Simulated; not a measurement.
# Fe2Se4, r2SCAN +U: a self-consistent calculation at fixed positions

Program: an electronic-structure code (development build), plane waves with its own PAW datasets. The cell matches entry 9017438 of the Crystallography Open Database, at 1.048 times its volume per atom.

## Input

Lengths are in Å, energies in eV and positions fractional. Keys for the starting density, mixing and convergence are left out.

```yaml
crystal:
  lattice:
    - [4.859059, 0.0, 0.0]
    - [0.0, 5.86807, 0.0]
    - [0.0, 0.0, 3.635507]
  atoms:
    - { symbol: Fe, position: [0.0, 0.0, 0.0], spin: 4.0 }
    - { symbol: Fe, position: [0.5, 0.5, 0.5], spin: -4.0 }
    - { symbol: Se, position: [0.2138, 0.3694, 0.0], spin: 0.0 }
    - { symbol: Se, position: [0.7862, 0.6306, 0.0], spin: 0.0 }
    - { symbol: Se, position: [0.7138, 0.1306, 0.5], spin: 0.0 }
    - { symbol: Se, position: [0.2862, 0.8694, 0.5], spin: 0.0 }
kpoints:
  mp_grid: { grid: [4, 3, 5], shift: [0.5, 0.0, 0.5] }
magnetization:
  spin_polarized: true
scf:
  occupations: { method: fermi_dirac }
hamiltonian:
  pseudopotentials: { kind: paw }
  xc: r2scan
  hubbard:
    projectors: all-electron-ortho-atomic
    sites: [{ species: Fe, l: d, u_eff: 2.63 }]
basis:
  ecutwfc: 500
```

## Result

- Free energy: -30882.6204 eV per cell, -5147.1034 eV per atom (its zero depends on the PAW datasets)
- Energy extrapolated to zero smearing: -30882.5946 eV per cell
- Valence electrons: 96
- k-points at the start of the run: 18
- Spin: collinear
- Total spin moment of the cell: about 0.0 μB

Electrons near each atom are the smooth valence density's integral over a sphere (radii in Å: Fe 1.40, Se 1.40). The spheres may overlap, only waves up to 11 Å⁻¹ are summed, and the values aren't ionic charges. The spin moments are the program's own, from other spheres that don't overlap.

| Atom | Electrons | Spin moment, μB |
|---|---|---|
| Fe 1 | 15.85 | 3.12 |
| Fe 2 | 15.85 | -3.12 |
| Se 3 | 15.22 | 0.01 |
| Se 4 | 15.22 | 0.01 |
| Se 5 | 15.23 | -0.01 |
| Se 6 | 15.23 | -0.01 |

Long-wave Fourier components of the smooth valence density, as its integral over the cell times exp(-iG·r), in electrons:

| h k l | d, Å | Re | Im |
|---|---|---|---|
| 1 1 0 | 3.743 | 17.8 | 0.00 |
| 1 -1 0 | 3.743 | 17.8 | 0.00 |
| 0 1 1 | 3.091 | -6.96 | 0.00 |
| 0 1 -1 | 3.091 | -6.96 | 0.00 |
| 0 2 0 | 2.934 | 19.5 | 0.00 |
| 1 0 1 | 2.911 | 32.0 | 0.00 |
| 1 0 -1 | 2.911 | 32.0 | 0.00 |
| 1 1 1 | 2.608 | -28.1 | 0.00 |
| 1 1 -1 | 2.608 | -28.1 | 0.00 |
| 1 -1 1 | 2.608 | 28.1 | 0.00 |
| 1 -1 -1 | 2.608 | 28.1 | 0.00 |
| 1 2 0 | 2.512 | 37.2 | 0.00 |
| 1 -2 0 | 2.512 | -37.2 | 0.00 |
| 2 0 0 | 2.429 | -14.0 | 0.00 |

This state isn't known to be the ground state.
